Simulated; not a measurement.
# Tb2O4, PBE +U: a self-consistent calculation at fixed positions

Program: an electronic-structure code (development build), plane waves with its own PAW datasets. The cell is a known structure type with other elements put in, at an estimated volume. It was generated, and needn't be a real material.

## Input

Lengths are in Å, energies in eV and positions fractional. Keys for the starting density, mixing and convergence are left out.

```yaml
crystal:
  lattice:
    - [2.55865079, 2.55865079, 0.0]
    - [-2.55865079, 2.55865079, 0.0]
    - [0.0, 0.0, 5.11730157]
  atoms:
    - { symbol: Tb, position: [0.0, 0.0, 0.0], spin: 7.0 }
    - { symbol: Tb, position: [0.5, 0.5, 0.5], spin: -7.0 }
    - { symbol: O, position: [0.5, 0.0, 0.25] }
    - { symbol: O, position: [0.0, 0.5, 0.75] }
    - { symbol: O, position: [0.5, 0.0, 0.75] }
    - { symbol: O, position: [0.0, 0.5, 0.25] }
kpoints:
  mp_grid: { grid: [5, 5, 4], shift: [0.5, 0.5, 0.5] }
magnetization:
  spin_polarized: true
scf:
  occupations: { method: fermi_dirac, width: 0.0325 }
hamiltonian:
  pseudopotentials: { kind: paw }
  xc: pbe
  hubbard:
    projectors: all-electron-ortho-atomic
    sites: [{ species: Tb, l: f, u_eff: 4.95 }]
basis:
  ecutwfc: 420
```

## Result

- Free energy: -22161.9690 eV per cell, -3693.6615 eV per atom (its zero depends on the PAW datasets)
- Energy extrapolated to zero smearing: -22161.9688 eV per cell
- Valence electrons: 62
- k-points at the start of the run: 12
- Spin: collinear
- Total spin moment of the cell: about 0.0 μB

Electrons near each atom are the smooth valence density's integral over a sphere (radii in Å: Tb 1.40, O 0.95). The spheres may overlap, only waves up to 11 Å⁻¹ are summed, and the values aren't ionic charges. The spin moments are the program's own, from other spheres that don't overlap.

| Atom | Electrons | Spin moment, μB |
|---|---|---|
| Tb 1 | 17.07 | 6.42 |
| Tb 2 | 17.07 | -6.42 |
| O 3 | 5.79 | 0.00 |
| O 4 | 5.79 | 0.00 |
| O 5 | 5.79 | 0.00 |
| O 6 | 5.79 | 0.00 |

Long-wave Fourier components of the smooth valence density, as its integral over the cell times exp(-iG·r), in electrons:

| h k l | d, Å | Re | Im |
|---|---|---|---|
| 1 0 1 | 2.954 | 22.5 | 0.00 |
| 1 0 -1 | 2.954 | 22.5 | 0.00 |
| 0 1 1 | 2.954 | 22.5 | 0.00 |
| 0 1 -1 | 2.954 | 22.5 | 0.00 |
| 1 -1 0 | 2.559 | 3.58 | 0.00 |
| 1 1 0 | 2.559 | 3.58 | 0.00 |
| 0 0 2 | 2.559 | 3.57 | 0.00 |
| 2 0 0 | 1.809 | 23.3 | 0.00 |
| 0 2 0 | 1.809 | 23.3 | 0.00 |
| 1 1 2 | 1.809 | 23.3 | 0.00 |
| 1 1 -2 | 1.809 | 23.3 | 0.00 |
| 1 -1 2 | 1.809 | 23.3 | 0.00 |
| 1 -1 -2 | 1.809 | 23.3 | 0.00 |
| 1 -2 1 | 1.543 | 9.46 | 0.00 |

This state isn't known to be the ground state. An open f shell has many self-consistent states, and a run often ends in a higher one.
